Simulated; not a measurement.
# Ba4O8Ag4, a composed functional: a self-consistent calculation at fixed positions

Program: an electronic-structure code (development build), plane waves with its own PAW datasets. The cell is a known structure type with other elements put in, at an estimated volume. It was generated, and needn't be a real material.

## Input

Lengths are in Å, energies in eV and positions fractional. Keys for the starting density, mixing and convergence are left out.

```yaml
crystal:
  lattice:
    - [3.644462, 0.0, 0.0]
    - [0.0, 6.141815, 0.0]
    - [0.0, 0.0, 11.899269]
  atoms:
    - { symbol: Ba, position: [0.25, 0.1046, 0.1424] }
    - { symbol: Ba, position: [0.75, 0.3954, 0.6424] }
    - { symbol: Ba, position: [0.75, 0.8954, 0.8576] }
    - { symbol: Ba, position: [0.25, 0.6046, 0.3576] }
    - { symbol: O, position: [0.25, 0.236, 0.47] }
    - { symbol: O, position: [0.75, 0.264, 0.97] }
    - { symbol: O, position: [0.75, 0.764, 0.53] }
    - { symbol: O, position: [0.25, 0.736, 0.03] }
    - { symbol: O, position: [0.25, 0.651, 0.748] }
    - { symbol: O, position: [0.75, 0.849, 0.248] }
    - { symbol: O, position: [0.75, 0.349, 0.252] }
    - { symbol: O, position: [0.25, 0.151, 0.752] }
    - { symbol: Ag, position: [0.25, 0.9041, 0.6074] }
    - { symbol: Ag, position: [0.75, 0.5959, 0.1074] }
    - { symbol: Ag, position: [0.75, 0.0959, 0.3926] }
    - { symbol: Ag, position: [0.25, 0.4041, 0.8926] }
kpoints:
  mp_grid: { grid: [5, 3, 2], shift: [0.0, 0.5, 0.5] }
magnetization:
  spin_polarized: false
scf:
  occupations: { method: fermi_dirac, width: 0.0566 }
  lower_state_search: "off"
hamiltonian:
  pseudopotentials: { kind: paw }
  xc:
    exchange: { pbe: { weight: 1.0, kappa: 0.851, mu: 0.1598 } }
    correlation: pbesol
basis:
  ecutwfc: 420
```

## Result

- Free energy: -58327.6443 eV per cell, -3645.4778 eV per atom (its zero depends on the PAW datasets)
- Energy extrapolated to zero smearing: -58327.5840 eV per cell
- Valence electrons: 164
- k-points at the start of the run: 6
- Spin: not polarised

Electrons near each atom are the smooth valence density's integral over a sphere (radii in Å: Ba 1.40, O 0.95, Ag 1.40). The spheres may overlap, only waves up to 11 Å⁻¹ are summed, and the values aren't ionic charges.

| Atom | Electrons |
|---|---|
| Ba 1 | 7.43 |
| Ba 2 | 7.43 |
| Ba 3 | 7.43 |
| Ba 4 | 7.43 |
| O 5 | 5.51 |
| O 6 | 5.51 |
| O 7 | 5.51 |
| O 8 | 5.51 |
| O 9 | 5.54 |
| O 10 | 5.54 |
| O 11 | 5.54 |
| O 12 | 5.54 |
| Ag 13 | 18.00 |
| Ag 14 | 18.00 |
| Ag 15 | 18.00 |
| Ag 16 | 18.00 |

Long-wave Fourier components of the smooth valence density, as its integral over the cell times exp(-iG·r), in electrons:

| h k l | d, Å | Re | Im |
|---|---|---|---|
| 0 0 2 | 5.950 | 6.75 | 0.00 |
| 0 1 1 | 5.458 | -30.5 | 0.00 |
| 0 1 -1 | 5.458 | -30.5 | 0.00 |
| 0 1 2 | 4.273 | 28.4 | 0.00 |
| 0 1 -2 | 4.273 | -28.4 | 0.00 |
| 1 0 1 | 3.485 | 36.8 | 0.00 |
| 1 0 -1 | 3.485 | -36.8 | 0.00 |
| 0 1 3 | 3.332 | 5.77 | 0.00 |
| 0 1 -3 | 3.332 | 5.77 | 0.00 |
| 0 2 0 | 3.071 | -1.99 | 0.00 |
| 1 1 1 | 3.031 | -10.2 | 0.00 |
| 1 1 -1 | 3.031 | -10.2 | 0.00 |
| 1 -1 1 | 3.031 | 10.2 | 0.00 |
| 1 -1 -1 | 3.031 | 10.2 | 0.00 |

This state isn't known to be the ground state.
